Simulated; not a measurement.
# Mn2Cl6Sn, a composed functional: a self-consistent calculation at fixed positions

Program: an electronic-structure code (development build), plane waves with its own PAW datasets. The cell is a known structure type with other elements put in, then strained and with its atoms displaced. It was generated, and needn't be a real material.

## Input

Lengths are in Å, energies in eV and positions fractional. Keys for the starting density, mixing and convergence are left out.

```yaml
crystal:
  lattice:
    - [0.054797, 4.473549, 4.679739]
    - [4.522588, -0.053661, 4.788196]
    - [4.532697, 4.592116, -0.063769]
  atoms:
    - { symbol: Mn, position: [0.257943, 0.22299, 0.239787] }
    - { symbol: Mn, position: [0.764101, 0.744422, 0.755304] }
    - { symbol: Cl, position: [0.7533, 0.236344, 0.26023] }
    - { symbol: Cl, position: [0.227509, 0.761877, 0.254067] }
    - { symbol: Cl, position: [0.24003, 0.768408, 0.75766] }
    - { symbol: Cl, position: [0.771598, 0.237942, 0.764505] }
    - { symbol: Cl, position: [0.241212, 0.253565, 0.725107] }
    - { symbol: Cl, position: [0.778145, 0.745919, 0.222118] }
    - { symbol: Sn, position: [0.980378, 0.006093, 0.005725] }
kpoints:
  mp_grid: { grid: [4, 4, 4], shift: [0.5, 0.5, 0.0] }
magnetization:
  spin_polarized: false
scf:
  occupations: { method: fermi_dirac }
  lower_state_search: "off"
hamiltonian:
  pseudopotentials: { kind: paw }
  xc:
    exchange: { pbe: { weight: 1.0, kappa: 0.842, mu: 0.2315 } }
    correlation: lda
basis:
  ecutwfc: 420
```

## Result

- Free energy: -20547.5411 eV per cell, -2283.0601 eV per atom (its zero depends on the PAW datasets)
- Energy extrapolated to zero smearing: -20547.0160 eV per cell
- Valence electrons: 86
- k-points at the start of the run: 32
- Spin: not polarised

Electrons near each atom are the smooth valence density's integral over a sphere (radii in Å: Mn 1.40, Cl 1.28, Sn 1.40). The spheres may overlap, only waves up to 11 Å⁻¹ are summed, and the values aren't ionic charges.

| Atom | Electrons |
|---|---|
| Mn 1 | 13.70 |
| Mn 2 | 13.70 |
| Cl 3 | 6.42 |
| Cl 4 | 6.38 |
| Cl 5 | 6.43 |
| Cl 6 | 6.54 |
| Cl 7 | 6.30 |
| Cl 8 | 6.40 |
| Sn 9 | 13.33 |

Long-wave Fourier components of the smooth valence density, as its integral over the cell times exp(-iG·r), in electrons:

| h k l | d, Å | Re | Im |
|---|---|---|---|
| 0 0 1 | 5.389 | 13.0 | -0.35 |
| 0 1 0 | 5.370 | 14.8 | -0.27 |
| 1 1 1 | 5.295 | 10.3 | 0.36 |
| 1 0 0 | 5.209 | 14.9 | 1.20 |
| 1 1 0 | 4.763 | -3.68 | 0.82 |
| 1 0 1 | 4.557 | -3.84 | 3.58 |
| 0 1 1 | 4.500 | -3.80 | -1.83 |
| 0 1 -1 | 3.355 | 22.7 | 3.11 |
| 1 2 1 | 3.288 | 22.0 | 2.56 |
| 1 0 -1 | 3.255 | 22.5 | 1.17 |
| 2 1 1 | 3.233 | 22.4 | 0.85 |
| 1 1 2 | 3.225 | 21.8 | 5.27 |
| 1 -1 0 | 3.179 | 22.0 | -3.07 |
| 1 2 0 | 2.879 | 5.42 | -0.04 |

This state isn't known to be the ground state.
